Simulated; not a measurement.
# O2S2La2Cu2, r2SCAN +U: a self-consistent calculation at fixed positions

Program: an electronic-structure code (development build), plane waves with its own PAW datasets. The cell is strained, with displaced atoms. It was generated, and needn't be a real material.

## Input

Lengths are in Å, energies in eV and positions fractional. Keys for the starting density, mixing and convergence are left out.

```yaml
crystal:
  lattice:
    - [3.954328, 0.020677, 0.021765]
    - [0.020677, 4.034043, 0.035953]
    - [0.046388, 0.076629, 8.429982]
  atoms:
    - { symbol: O, position: [0.25778, 0.730145, 0.98758] }
    - { symbol: O, position: [0.737064, 0.270997, 0.98646] }
    - { symbol: S, position: [0.250525, 0.225481, 0.666856] }
    - { symbol: S, position: [0.745328, 0.730731, 0.333216] }
    - { symbol: La, position: [0.257737, 0.265005, 0.155514] }
    - { symbol: La, position: [0.771461, 0.76913, 0.848273] }
    - { symbol: Cu, position: [0.253439, 0.755694, 0.486767] }
    - { symbol: Cu, position: [0.717179, 0.265101, 0.502713] }
kpoints:
  mp_grid: { grid: [5, 5, 2], shift: [0.0, 0.5, 0.0] }
magnetization:
  spin_polarized: true
scf:
  occupations: { method: cold, width: 0.1237 }
hamiltonian:
  pseudopotentials: { kind: paw }
  xc: r2scan
  hubbard:
    projectors: all-electron-ortho-atomic
    sites: [{ species: Cu, l: d, u_eff: 3.78 }]
basis:
  ecutwfc: 500
```

## Result

- Free energy: -28752.5237 eV per cell, -3594.0655 eV per atom (its zero depends on the PAW datasets)
- Energy extrapolated to zero smearing: -28752.5237 eV per cell
- Valence electrons: 84
- k-points at the start of the run: 26
- Spin: collinear, with every site's spin moment under 0.01 μB

Electrons near each atom are the smooth valence density's integral over a sphere (radii in Å: O 0.95, S 1.32, La 1.40, Cu 1.40). The spheres may overlap, only waves up to 11 Å⁻¹ are summed, and the values aren't ionic charges.

| Atom | Electrons |
|---|---|
| O 1 | 5.76 |
| O 2 | 5.75 |
| S 3 | 5.45 |
| S 4 | 5.48 |
| La 5 | 8.21 |
| La 6 | 8.35 |
| Cu 7 | 18.60 |
| Cu 8 | 18.62 |

Long-wave Fourier components of the smooth valence density, as the integral over the cell of the density times exp(-iG·r), in electrons:

| h k l | d, Å | Re | Im |
|---|---|---|---|
| 0 0 1 | 8.429 | -19.5 | -0.32 |
| 0 0 2 | 4.214 | 34.8 | 4.04 |
| 0 1 0 | 4.033 | -2.02 | 0.09 |
| 1 0 0 | 3.954 | -3.97 | -0.38 |
| 0 1 1 | 3.664 | -1.42 | 1.76 |
| 0 1 -1 | 3.613 | 0.70 | -1.49 |
| 1 0 1 | 3.595 | -0.95 | 1.17 |
| 1 0 -1 | 3.565 | 7.36 | -0.40 |
| 0 1 2 | 2.940 | -16.5 | 0.14 |
| 1 0 2 | 2.899 | -12.5 | 0.56 |
| 0 1 -2 | 2.888 | 12.0 | -0.10 |
| 1 0 -2 | 2.868 | 4.45 | -0.52 |
| 1 1 0 | 2.838 | 25.4 | 1.58 |
| 0 0 3 | 2.809 | -21.7 | -0.43 |

This state isn't known to be the ground state.
